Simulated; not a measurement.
# Au2I6Cs2, a composed functional: a self-consistent calculation at fixed positions

Program: an electronic-structure code (development build), plane waves with its own PAW datasets. The cell is strained, with displaced atoms. It was generated, and needn't be a real material.

## Input

Lengths are in Å, energies in eV and positions fractional. Keys for the starting density, mixing and convergence are left out.

```yaml
crystal:
  lattice:
    - [-0.013887, 8.008211, -0.010046]
    - [7.973928, -0.013887, 0.054188]
    - [3.940472, 4.004493, -5.813213]
  atoms:
    - { symbol: Au, position: [0.96865, 0.028484, 0.026096] }
    - { symbol: Au, position: [0.558588, 0.544078, 0.928236] }
    - { symbol: I, position: [0.223027, 0.220842, 0.011579] }
    - { symbol: I, position: [0.237637, 0.757986, 0.000663] }
    - { symbol: I, position: [0.738809, 0.754829, 0.081794] }
    - { symbol: I, position: [0.746697, 0.203175, 0.037681] }
    - { symbol: I, position: [0.715507, 0.703002, 0.574747] }
    - { symbol: I, position: [0.247498, 0.253852, 0.468666] }
    - { symbol: Cs, position: [0.755921, 0.204077, 0.531092] }
    - { symbol: Cs, position: [0.222214, 0.791433, 0.490323] }
kpoints:
  mp_grid: { grid: [3, 3, 3], shift: [0.5, 0.0, 0.0] }
magnetization:
  spin_polarized: false
scf:
  occupations: { method: fermi_dirac }
  lower_state_search: "off"
hamiltonian:
  pseudopotentials: { kind: paw }
  xc: { exchange: pbe, correlation: vwn5 }
basis:
  ecutwfc: 420
```

## Result

- Free energy: -83402.3488 eV per cell, -8340.2349 eV per atom (its zero depends on the PAW datasets)
- Energy extrapolated to zero smearing: -83402.3412 eV per cell
- Valence electrons: 158
- k-points at the start of the run: 14
- Spin: not polarised

Electrons near each atom are the smooth valence density's integral over a sphere (radii in Å: Au 1.40, I 1.40, Cs 1.40). The spheres may overlap, only waves up to 11 Å⁻¹ are summed, and the values aren't ionic charges.

| Atom | Electrons |
|---|---|
| Au 1 | 18.28 |
| Au 2 | 18.31 |
| I 3 | 15.25 |
| I 4 | 15.11 |
| I 5 | 15.20 |
| I 6 | 15.43 |
| I 7 | 15.81 |
| I 8 | 15.15 |
| Cs 9 | 6.70 |
| Cs 10 | 6.71 |

Long-wave Fourier components of the smooth valence density, as the integral over the cell of the density times exp(-iG·r), in electrons:

| h k l | d, Å | Re | Im |
|---|---|---|---|
| 0 1 0 | 6.625 | 7.64 | 1.90 |
| 1 0 1 | 6.611 | 2.11 | -2.41 |
| 1 0 0 | 6.595 | 1.57 | 9.21 |
| 0 1 1 | 6.542 | 3.15 | -10.5 |
| 0 0 1 | 5.835 | 46.9 | -2.59 |
| 1 -1 0 | 5.660 | 49.1 | 6.61 |
| 1 1 1 | 5.641 | 50.2 | 1.65 |
| 1 -1 1 | 4.086 | 13.3 | 10.1 |
| 1 1 0 | 4.071 | 11.6 | -14.4 |
| 1 -1 -1 | 4.040 | 7.23 | 4.97 |
| 1 1 2 | 4.040 | 19.4 | 5.46 |
| 2 0 1 | 4.004 | 12.6 | 4.00 |
| 0 2 1 | 3.987 | 13.1 | -5.34 |
| 0 1 -1 | 3.515 | 14.6 | 12.1 |

This state isn't known to be the ground state.
